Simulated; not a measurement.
# BaTiP2O8, r2SCAN: a self-consistent calculation at fixed positions

Program: an electronic-structure code (development build), plane waves with its own PAW datasets. The cell is a slab in vacuum. It was generated, and needn't be a real material.

## Input

Lengths are in Å, energies in eV and positions fractional. Keys for the starting density, mixing and convergence are left out.

```yaml
crystal:
  lattice:
    - [7.962818, 0.0, 0.0]
    - [-0.292312, -4.931475, 0.0]
    - [0.0, 0.0, 21.29034302]
  atoms:
    - { symbol: Ba, position: [0.985836, 0.095566, 0.45709521] }
    - { symbol: Ti, position: [0.488757, 0.098814, 0.44847558] }
    - { symbol: P, position: [0.271027, 0.995366, 0.58517514] }
    - { symbol: P, position: [0.698903, 0.630547, 0.52616636] }
    - { symbol: O, position: [0.325387, 0.283458, 0.40052127] }
    - { symbol: O, position: [0.668478, 0.621927, 0.60075796] }
    - { symbol: O, position: [0.686568, 0.912127, 0.50047971] }
    - { symbol: O, position: [0.292646, 0.975244, 0.50717652] }
    - { symbol: O, position: [0.444054, 0.788998, 0.39924204] }
    - { symbol: O, position: [0.552066, 0.437588, 0.49874988] }
    - { symbol: O, position: [0.077895, 0.04732, 0.59540179] }
    - { symbol: O, position: [0.880531, 0.565138, 0.51405277] }
kpoints:
  mp_grid: { grid: [3, 4, 1], shift: [0.0, 0.0, 0.0] }
magnetization:
  spin_polarized: false
scf:
  occupations: { method: fermi_dirac }
  lower_state_search: "off"
hamiltonian:
  pseudopotentials: { kind: paw }
  xc: r2scan
efield:
  axis: 3
  dipole_correction: true
basis:
  ecutwfc: 500
```

## Result

- Free energy: -14536.8394 eV per cell, -1211.4033 eV per atom (its zero depends on the PAW datasets)
- Energy extrapolated to zero smearing: -14536.6842 eV per cell
- Valence electrons: 80
- k-points at the start of the run: 7
- Spin: not polarised

Electrons near each atom are the smooth valence density's integral over a sphere (radii in Å: Ba 1.40, Ti 1.40, P 1.39, O 0.95). The spheres may overlap, only waves up to 11 Å⁻¹ are summed, and the values aren't ionic charges.

| Atom | Electrons |
|---|---|
| Ba 1 | 7.28 |
| Ti 2 | 11.37 |
| P 3 | 5.84 |
| P 4 | 9.50 |
| O 5 | 5.43 |
| O 6 | 5.62 |
| O 7 | 5.97 |
| O 8 | 5.77 |
| O 9 | 5.43 |
| O 10 | 5.86 |
| O 11 | 5.68 |
| O 12 | 5.87 |

Long-wave Fourier components of the smooth valence density, as its integral over the cell times exp(-iG·r), in electrons:

| h k l | d, Å | Re | Im |
|---|---|---|---|
| 0 0 1 | 21.290 | -72.8 | -2.28 |
| 0 0 2 | 10.645 | 54.0 | 4.38 |
| 1 0 0 | 7.949 | -15.6 | 0.39 |
| 1 0 1 | 7.447 | 9.20 | 5.58 |
| 1 0 -1 | 7.447 | 18.6 | -9.15 |
| 0 0 3 | 7.097 | -30.6 | -6.06 |
| 1 0 2 | 6.369 | -2.04 | -6.83 |
| 1 0 -2 | 6.369 | -17.0 | 17.5 |
| 0 0 4 | 5.323 | 10.8 | 7.09 |
| 1 0 3 | 5.294 | -3.04 | 3.56 |
| 1 0 -3 | 5.294 | 11.7 | -22.3 |
| 0 1 0 | 4.931 | 15.2 | -0.58 |
| 0 1 1 | 4.804 | -18.4 | -1.42 |
| 0 1 -1 | 4.804 | -9.35 | 2.77 |

This state isn't known to be the ground state.
